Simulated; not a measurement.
# S4Pr2Na2, PBE +U: a self-consistent calculation at fixed positions

Program: an electronic-structure code (development build), plane waves with its own PAW datasets. The cell is a known structure type with other elements put in, at an estimated volume. It was generated, and needn't be a real material.

## Input

Lengths are in Å, energies in eV and positions fractional. Keys for the starting density, mixing and convergence are left out.

```yaml
crystal:
  lattice:
    - [0.0, 6.934302, 0.0]
    - [-2.001763, 1.155717, 6.769098]
    - [2.001763, 1.155717, 6.769098]
  atoms:
    - { symbol: S, position: [0.371, 0.887, 0.887] }
    - { symbol: S, position: [0.871, 0.387, 0.387] }
    - { symbol: S, position: [0.129, 0.613, 0.613] }
    - { symbol: S, position: [0.629, 0.113, 0.113] }
    - { symbol: Pr, position: [0.0, 0.0, 0.0], spin: 2.0 }
    - { symbol: Pr, position: [0.5, 0.5, 0.5], spin: 2.0 }
    - { symbol: Na, position: [0.25, 0.25, 0.25] }
    - { symbol: Na, position: [0.75, 0.75, 0.75] }
kpoints:
  mp_grid: { grid: [3, 5, 5], shift: [0.0, 0.5, 0.5] }
magnetization:
  spin_polarized: true
scf:
  occupations: { method: gaussian, width: 0.0722 }
hamiltonian:
  pseudopotentials: { kind: paw }
  xc: pbe
  hubbard:
    sites: [{ species: Pr, l: f, u_eff: 2.9 }]
    projectors: all-electron-ortho-atomic
basis:
  ecutwfc: 420
```

## Result

- Free energy: -20463.4981 eV per cell, -2557.9373 eV per atom (its zero depends on the PAW datasets)
- Energy extrapolated to zero smearing: -20463.4981 eV per cell
- Valence electrons: 68
- k-points at the start of the run: 24
- Spin: collinear
- Total spin moment of the cell: about 4.0 μB

Electrons near each atom are the smooth valence density's integral over a sphere (radii in Å: S 1.32, Pr 1.40, Na 1.40). The spheres may overlap, only waves up to 11 Å⁻¹ are summed, and the values aren't ionic charges. The spin moments are the program's own, from other spheres that don't overlap.

| Atom | Electrons | Spin moment, μB |
|---|---|---|
| S 1 | 5.43 | -0.02 |
| S 2 | 5.43 | -0.02 |
| S 3 | 5.43 | -0.02 |
| S 4 | 5.43 | -0.02 |
| Pr 5 | 10.45 | 1.96 |
| Pr 6 | 10.45 | 1.96 |
| Na 7 | 8.23 | 0.00 |
| Na 8 | 8.23 | 0.00 |

Long-wave Fourier components of the smooth valence density, as its integral over the cell times exp(-iG·r), in electrons:

| h k l | d, Å | Re | Im |
|---|---|---|---|
| 0 1 1 | 6.769 | 7.94 | 0.00 |
| 1 0 1 | 3.418 | -1.47 | 0.00 |
| 1 1 0 | 3.418 | -1.47 | 0.00 |
| 2 0 0 | 3.418 | -1.49 | 0.00 |
| 0 2 2 | 3.385 | 14.6 | 0.00 |
| 1 0 -1 | 3.281 | 14.0 | 0.00 |
| 1 -1 0 | 3.281 | 14.0 | 0.00 |
| 2 1 1 | 3.281 | 14.0 | 0.00 |
| 1 1 2 | 2.863 | 33.3 | 0.00 |
| 1 2 1 | 2.863 | 33.3 | 0.00 |
| 2 -1 -1 | 2.863 | 33.3 | 0.00 |
| 1 -2 -1 | 2.637 | -5.55 | 0.00 |
| 1 -1 -2 | 2.637 | -5.55 | 0.00 |
| 2 2 2 | 2.637 | -5.55 | 0.00 |

This state isn't known to be the ground state. An open f shell has many self-consistent states, and a run often ends in a higher one.
